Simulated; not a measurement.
# Hg2Tb2, PBE: a self-consistent calculation at fixed positions

Program: an electronic-structure code (development build), plane waves with its own PAW datasets. The cell is strained, with displaced atoms. It was generated, and needn't be a real material.

## Input

Lengths are in Å, energies in eV and positions fractional. Keys for the starting density, mixing and convergence are left out.

```yaml
crystal:
  lattice:
    - [3.619632, -0.04396, -3.376371]
    - [-0.055233, 3.747403, -0.011273]
    - [3.590005, -0.066507, 3.346744]
  atoms:
    - { symbol: Hg, position: [0.005724, 0.023645, 0.061928] }
    - { symbol: Hg, position: [0.491526, 0.047584, 0.521681] }
    - { symbol: Tb, position: [0.975037, 0.484111, 0.495455], spin: 6.0 }
    - { symbol: Tb, position: [0.477555, 0.527448, 0.982927], spin: 6.0 }
kpoints:
  mp_grid: { grid: [4, 5, 4], shift: [0.5, 0.0, 0.5] }
magnetization:
  spin_polarized: true
scf:
  occupations: { method: fermi_dirac }
hamiltonian:
  pseudopotentials: { kind: paw }
  xc: pbe
basis:
  ecutwfc: 420
```

## Result

- Free energy: -47515.4154 eV per cell, -11878.8539 eV per atom (its zero depends on the PAW datasets)
- Energy extrapolated to zero smearing: -47515.1868 eV per cell
- Valence electrons: 78
- k-points at the start of the run: 40
- Spin: collinear
- Total spin moment of the cell: about 12.1 μB

Electrons near each atom are the smooth valence density's integral over a sphere (radii in Å: Hg 1.40, Tb 1.40). The spheres may overlap, only waves up to 11 Å⁻¹ are summed, and the values aren't ionic charges. The spin moments are the program's own, from other spheres that don't overlap.

| Atom | Electrons | Spin moment, μB |
|---|---|---|
| Hg 1 | 18.83 | 0.01 |
| Hg 2 | 18.82 | 0.01 |
| Tb 3 | 16.92 | 5.83 |
| Tb 4 | 16.87 | 5.85 |

Long-wave Fourier components of the smooth valence density, as its integral over the cell times exp(-iG·r), in electrons:

| h k l | d, Å | Re | Im |
|---|---|---|---|
| 1 0 0 | 4.937 | -0.02 | -1.24 |
| 0 0 1 | 4.895 | -1.17 | -2.84 |
| 0 1 0 | 3.746 | 1.87 | -5.55 |
| 1 0 1 | 3.603 | 1.71 | -12.8 |
| 1 0 -1 | 3.361 | 1.32 | 5.30 |
| 0 1 -1 | 3.012 | 0.22 | 9.02 |
| 1 -1 0 | 3.007 | 0.14 | 0.00 |
| 1 1 0 | 2.962 | 0.53 | -2.51 |
| 0 1 1 | 2.939 | -0.66 | 1.12 |
| 1 -1 1 | 2.637 | 41.1 | 4.45 |
| 1 1 1 | 2.559 | 38.5 | -6.22 |
| 1 1 -1 | 2.510 | 40.0 | 1.85 |
| 1 -1 -1 | 2.494 | 37.7 | 12.2 |
| 2 0 0 | 2.469 | 39.0 | 6.05 |

This state isn't known to be the ground state. An open f shell has many self-consistent states, and a run often ends in a higher one.
